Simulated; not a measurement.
# YGa4Ti, PBE: a self-consistent calculation at fixed positions

Program: an electronic-structure code (development build), plane waves with its own PAW datasets. The cell is a crystal's, with a point defect. It was generated, and needn't be a real material.

## Input

Lengths are in Å, energies in eV and positions fractional. Keys for the starting density, mixing and convergence are left out.

```yaml
crystal:
  lattice:
    - [-3.34693, 3.364813, 2.745463]
    - [3.355569, -3.366578, 2.758197]
    - [3.353686, 3.373334, -2.747623]
  atoms:
    - { symbol: "Y", position: [0.995114, 0.99649, 0.025482] }
    - { symbol: Ga, position: [0.304996, 0.350727, 0.625029] }
    - { symbol: Ga, position: [0.296646, 0.716713, 0.996948] }
    - { symbol: Ga, position: [0.699012, 0.703967, 0.385831] }
    - { symbol: Ga, position: [0.729747, 0.317617, 0.003595] }
    - { symbol: Ti, position: [0.753107, 0.245116, 0.494028], spin: 1.0 }
kpoints:
  mp_grid: { grid: [4, 4, 4], shift: [0.0, 0.5, 0.5] }
magnetization:
  spin_polarized: true
scf:
  occupations: { method: fermi_dirac, width: 0.0295 }
hamiltonian:
  pseudopotentials: { kind: paw }
  xc: pbe
basis:
  ecutwfc: 420
```

## Result

- Free energy: -21482.0729 eV per cell, -3580.3455 eV per atom (its zero depends on the PAW datasets)
- Energy extrapolated to zero smearing: -21482.0643 eV per cell
- Valence electrons: 75
- k-points at the start of the run: 32
- Spin: collinear
- Total spin moment of the cell: about 0.2 μB

Electrons near each atom are the smooth valence density's integral over a sphere (radii in Å: Y 1.40, Ga 1.40, Ti 1.40). The spheres may overlap, only waves up to 11 Å⁻¹ are summed, and the values aren't ionic charges. The spin moments are the program's own, from other spheres that don't overlap.

| Atom | Electrons | Spin moment, μB |
|---|---|---|
| Y 1 | 8.90 | 0.02 |
| Ga 2 | 12.09 | 0.00 |
| Ga 3 | 12.17 | 0.00 |
| Ga 4 | 12.05 | 0.00 |
| Ga 5 | 12.06 | 0.00 |
| Ti 6 | 10.73 | 0.08 |

Long-wave Fourier components of the smooth valence density, as its integral over the cell times exp(-iG·r), in electrons:

| h k l | d, Å | Re | Im |
|---|---|---|---|
| 0 0 1 | 4.759 | 4.01 | -1.12 |
| 1 -1 0 | 4.750 | 0.67 | 3.57 |
| 0 1 -1 | 4.264 | -4.96 | 11.9 |
| 0 1 0 | 4.262 | -8.35 | -6.58 |
| 1 0 0 | 4.261 | -3.90 | 9.78 |
| 1 0 -1 | 4.249 | -6.89 | -7.45 |
| 1 -1 1 | 3.369 | -18.7 | -3.37 |
| 1 -1 -1 | 3.355 | -14.9 | -2.52 |
| 1 1 -1 | 2.752 | 31.9 | -4.63 |
| 1 0 1 | 2.644 | 16.2 | -7.36 |
| 0 1 -2 | 2.642 | 13.8 | -5.85 |
| 1 -2 1 | 2.642 | 14.3 | 6.40 |
| 0 1 1 | 2.641 | 13.8 | 3.15 |
| 1 -2 0 | 2.638 | 7.43 | -7.78 |

This state isn't known to be the ground state.
